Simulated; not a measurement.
# Y2S2, a composed functional: a self-consistent calculation at fixed positions

Program: an electronic-structure code (development build), plane waves with its own PAW datasets. The cell is strained, with displaced atoms. It was generated, and needn't be a real material.

## Input

Lengths are in Å, energies in eV and positions fractional. Keys for the starting density, mixing and convergence are left out.

```yaml
crystal:
  lattice:
    - [-2.680847, 5.473166, 2.896343]
    - [2.654345, 0.050931, 2.767977]
    - [2.671133, 2.714654, 0.034143]
  atoms:
    - { symbol: "Y", position: [0.254506, 0.729197, 0.531711] }
    - { symbol: "Y", position: [0.743706, 0.260056, 0.503358] }
    - { symbol: S, position: [0.009183, 0.982907, 0.028468] }
    - { symbol: S, position: [0.499021, 0.529755, 0.86326] }
kpoints:
  mp_grid: { grid: [2, 3, 4], shift: [0, 0, 0] }
magnetization:
  spin_polarized: false
scf:
  occupations: { method: fermi_dirac }
hamiltonian:
  pseudopotentials: { kind: paw }
  xc:
    exchange: pbe
    correlation: pbe
    exx: { coeff: 0.202, omega: 0.151 }
basis:
  ecutwfc: 420
```

## Result

The hybrid ran on the mesh above. Its free energy and density were then corrected to a 3×6×6 mesh, by adding the change that a PBE run showed between the two meshes.

- Free energy: -9512.8423 eV per cell, -2378.2106 eV per atom (its zero depends on the PAW datasets)
- Valence electrons: 34
- k-points at the start of the run: 14
- Spin: not polarised

Electrons near each atom are the smooth valence density's integral over a sphere (radii in Å: Y 1.40, S 1.32). The spheres may overlap, only waves up to 11 Å⁻¹ are summed, and the values aren't ionic charges.

| Atom | Electrons |
|---|---|
| Y 1 | 9.18 |
| Y 2 | 9.07 |
| S 3 | 5.55 |
| S 4 | 5.78 |

Long-wave Fourier components of the smooth valence density, as its integral over the cell times exp(-iG·r), in electrons:

| h k l | d, Å | Re | Im |
|---|---|---|---|
| 1 0 0 | 6.376 | -0.62 | -0.33 |
| 0 1 0 | 3.291 | -1.12 | 0.90 |
| 1 0 1 | 3.247 | 2.43 | -3.22 |
| 0 1 1 | 3.237 | 0.75 | -2.15 |
| 2 0 0 | 3.188 | -5.31 | -0.44 |
| 1 1 1 | 3.168 | -6.02 | 2.31 |
| 0 0 1 | 3.117 | -6.26 | 2.93 |
| 1 -1 0 | 3.091 | -5.23 | 0.39 |
| 1 1 0 | 2.781 | 14.2 | 0.08 |
| 2 0 1 | 2.712 | 12.6 | 0.14 |
| 1 -1 -1 | 2.669 | 12.8 | -0.54 |
| 2 1 1 | 2.556 | 0.92 | -1.69 |
| 1 0 -1 | 2.499 | 0.13 | 1.63 |
| 2 -1 0 | 2.454 | 1.30 | -0.77 |

This state isn't known to be the ground state.
